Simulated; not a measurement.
# Mg2Mn4O8, PBE: a self-consistent calculation at fixed positions

Program: an electronic-structure code (development build), plane waves with its own PAW datasets. The cell is a slab in vacuum. It was generated, and needn't be a real material.

## Input

Lengths are in Å, energies in eV and positions fractional. Keys for the starting density, mixing and convergence are left out.

```yaml
crystal:
  lattice:
    - [6.088224, 0.0, 0.0]
    - [-2.428384, 4.969666, 0.0]
    - [0.0, 0.0, 16.014357]
  atoms:
    - { symbol: Mg, position: [0.890358, 0.071926, 0.075064] }
    - { symbol: Mg, position: [0.532029, 0.397099, 0.150657] }
    - { symbol: Mn, position: [0.98572, 0.87073, 0.263599] }
    - { symbol: Mn, position: [0.489734, 0.874471, 0.262241] }
    - { symbol: Mn, position: [0.976533, 0.367278, 0.265137] }
    - { symbol: Mn, position: [0.208987, 0.7295, 0.110817] }
    - { symbol: O, position: [0.337791, 0.043907, 0.19125] }
    - { symbol: O, position: [0.850005, 0.046392, 0.190551] }
    - { symbol: O, position: [0.351566, 0.557143, 0.188316] }
    - { symbol: O, position: [0.558506, 0.912969, 0.039] }
    - { symbol: O, position: [0.073068, 0.414128, 0.037441] }
    - { symbol: O, position: [0.850843, 0.55203, 0.190943] }
    - { symbol: O, position: [0.074674, 0.905879, 0.035753] }
    - { symbol: O, position: [0.566725, 0.406396, 0.035962] }
kpoints:
  mp_grid: { grid: [4, 4, 1], shift: [0.0, 0.5, 0.0] }
magnetization:
  spin_polarized: false
scf:
  occupations: { method: fermi_dirac }
  lower_state_search: "off"
hamiltonian:
  pseudopotentials: { kind: paw }
  xc: pbe
basis:
  ecutwfc: 420
```

## Result

- Free energy: -23966.4960 eV per cell, -1711.8926 eV per atom (its zero depends on the PAW datasets)
- Energy extrapolated to zero smearing: -23966.0427 eV per cell
- Valence electrons: 128
- k-points at the start of the run: 8
- Spin: not polarised

Electrons near each atom are the smooth valence density's integral over a sphere (radii in Å: Mg 1.40, Mn 1.40, O 0.95). The spheres may overlap, only waves up to 11 Å⁻¹ are summed, and the values aren't ionic charges.

| Atom | Electrons |
|---|---|
| Mg 1 | 10.54 |
| Mg 2 | 10.68 |
| Mn 3 | 14.50 |
| Mn 4 | 14.38 |
| Mn 5 | 14.41 |
| Mn 6 | 14.75 |
| O 7 | 5.65 |
| O 8 | 5.65 |
| O 9 | 5.67 |
| O 10 | 5.36 |
| O 11 | 5.47 |
| O 12 | 5.66 |
| O 13 | 5.46 |
| O 14 | 5.30 |

Long-wave Fourier components of the smooth valence density, as its integral over the cell times exp(-iG·r), in electrons:

| h k l | d, Å | Re | Im |
|---|---|---|---|
| 0 0 1 | 16.014 | 54.1 | -93.3 |
| 0 0 2 | 8.007 | -32.5 | -48.9 |
| 1 0 0 | 5.470 | 14.4 | -4.04 |
| 0 0 3 | 5.338 | -6.35 | 11.1 |
| 1 0 1 | 5.176 | -0.32 | -16.0 |
| 1 0 -1 | 5.176 | 4.04 | 6.45 |
| 0 1 0 | 4.970 | 8.50 | 13.3 |
| 1 -1 0 | 4.902 | -13.8 | 7.19 |
| 0 1 1 | 4.746 | 12.4 | -3.27 |
| 0 1 -1 | 4.746 | -10.7 | 9.30 |
| 1 -1 1 | 4.688 | 2.37 | 12.4 |
| 1 -1 -1 | 4.688 | -8.11 | -10.9 |
| 1 0 2 | 4.517 | -12.6 | -0.23 |
| 1 0 -2 | 4.517 | 1.05 | -4.26 |

This state isn't known to be the ground state.
